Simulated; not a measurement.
# EuGa, LDA with spin-orbit coupling: a self-consistent calculation at fixed positions

Program: an electronic-structure code (development build), plane waves with its own PAW datasets. The cell is a known structure type with other elements put in, at an estimated volume. It was generated, and needn't be a real material.

## Input

Lengths are in Å, energies in eV and positions fractional. Keys for the starting density, mixing and convergence are left out.

```yaml
crystal:
  lattice:
    - [0.0, 2.83427172, 2.83427172]
    - [2.83427172, 0.0, 2.83427172]
    - [2.83427172, 2.83427172, 0.0]
  atoms:
    - { symbol: Eu, position: [0.5, 0.5, 0.5], spin: 7, spin_axis: [-0.27358, 0.52668, 0.80483] }
    - { symbol: Ga, position: [0.0, 0.0, 0.0] }
kpoints:
  mp_grid: { grid: [6, 6, 6], shift: [0.0, 0.0, 0.0] }
magnetization:
  noncollinear: true
  spin_orbit: true
scf:
  occupations: { method: fermi_dirac, width: 0.1019 }
hamiltonian:
  pseudopotentials: { kind: paw_fr }
  xc: lda
basis:
  ecutwfc: 420
```

## Result

- Free energy: -12281.7061 eV per cell, -6140.8530 eV per atom (its zero depends on the PAW datasets)
- Energy extrapolated to zero smearing: -12281.6338 eV per cell
- Valence electrons: 30
- k-points at the start of the run: 112
- Spin: spinor wavefunctions
- Total spin moment of the cell: about (-2.1, 4.0, 6.1) μB

Electrons near each atom are the smooth valence density's integral over a sphere (radii in Å: Eu 1.40, Ga 1.40). The spheres may overlap, only waves up to 11 Å⁻¹ are summed, and the values aren't ionic charges. The spin moments are the program's own, under a smooth weight round each atom that overlaps its neighbours', so an atom can show some of a neighbour's spin and they needn't add up to the total.

| Atom | Electrons | Spin moment (x, y, z), μB |
|---|---|---|
| Eu 1 | 14.96 | -1.73, 3.33, 5.09 |
| Ga 2 | 12.09 | -0.07, 0.13, 0.20 |

Long-wave Fourier components of the smooth valence density, as its integral over the cell times exp(-iG·r), in electrons:

| h k l | d, Å | Re | Im |
|---|---|---|---|
| 0 0 1 | 3.273 | -0.88 | 0.00 |
| 0 1 0 | 3.273 | -0.88 | 0.00 |
| 1 0 0 | 3.273 | -0.88 | 0.00 |
| 1 1 1 | 3.273 | -0.88 | 0.00 |
| 0 1 1 | 2.834 | 17.9 | 0.00 |
| 1 0 1 | 2.834 | 17.9 | 0.00 |
| 1 1 0 | 2.834 | 17.9 | 0.00 |
| 0 1 -1 | 2.004 | 12.9 | 0.00 |
| 1 0 -1 | 2.004 | 12.9 | 0.00 |
| 1 1 2 | 2.004 | 12.9 | 0.00 |
| 1 -1 0 | 2.004 | 12.9 | 0.00 |
| 1 2 1 | 2.004 | 12.9 | 0.00 |
| 2 1 1 | 2.004 | 12.9 | 0.00 |
| 0 1 2 | 1.709 | 1.60 | 0.00 |

This state isn't known to be the ground state.
